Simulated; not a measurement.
# OsKF3, LDA: a self-consistent calculation at fixed positions

Program: an electronic-structure code (development build), plane waves with its own PAW datasets. The cell is a known structure type with other elements put in, at an estimated volume. It was generated, and needn't be a real material.

## Input

Lengths are in Å, energies in eV and positions fractional. Keys for the starting density, mixing and convergence are left out.

```yaml
crystal:
  lattice:
    - [4.217657, 0.0, 0.0]
    - [0.0, 4.217657, 0.0]
    - [0.0, 0.0, 4.217657]
  atoms:
    - { symbol: Os, position: [0.0, 0.0, 0.0] }
    - { symbol: K, position: [0.5, 0.5, 0.5] }
    - { symbol: F, position: [0.5, 0.0, 0.0] }
    - { symbol: F, position: [0.0, 0.5, 0.0] }
    - { symbol: F, position: [0.0, 0.0, 0.5] }
kpoints:
  mp_grid: { grid: [4, 4, 4], shift: [0.0, 0.0, 0.0] }
magnetization:
  spin_polarized: false
scf:
  occupations: { method: fermi_dirac, width: 0.0541 }
  lower_state_search: "off"
hamiltonian:
  pseudopotentials: { kind: paw }
  xc: lda
basis:
  ecutwfc: 420
```

## Result

- Free energy: -14993.7578 eV per cell, -2998.7516 eV per atom (its zero depends on the PAW datasets)
- Energy extrapolated to zero smearing: -14993.7451 eV per cell
- Valence electrons: 46
- k-points at the start of the run: 10
- Spin: not polarised

Electrons near each atom are the smooth valence density's integral over a sphere (radii in Å: Os 1.40, K 1.40, F 0.96). The spheres may overlap, only waves up to 11 Å⁻¹ are summed, and the values aren't ionic charges.

| Atom | Electrons |
|---|---|
| Os 1 | 14.81 |
| K 2 | 7.79 |
| F 3 | 6.70 |
| F 4 | 6.70 |
| F 5 | 6.70 |

Long-wave Fourier components of the smooth valence density, as its integral over the cell times exp(-iG·r), in electrons:

| h k l | d, Å | Re | Im |
|---|---|---|---|
| 0 0 1 | 4.218 | 11.5 | 0.00 |
| 0 1 0 | 4.218 | 11.5 | 0.00 |
| 1 0 0 | 4.218 | 11.5 | 0.00 |
| 0 1 1 | 2.982 | 8.60 | 0.00 |
| 0 1 -1 | 2.982 | 8.60 | 0.00 |
| 1 0 1 | 2.982 | 8.60 | 0.00 |
| 1 0 -1 | 2.982 | 8.60 | 0.00 |
| 1 1 0 | 2.982 | 8.60 | 0.00 |
| 1 -1 0 | 2.982 | 8.60 | 0.00 |
| 1 1 1 | 2.435 | -11.1 | 0.00 |
| 1 1 -1 | 2.435 | -11.1 | 0.00 |
| 1 -1 1 | 2.435 | -11.1 | 0.00 |
| 1 -1 -1 | 2.435 | -11.1 | 0.00 |
| 0 0 2 | 2.109 | 21.3 | 0.00 |

This state isn't known to be the ground state.
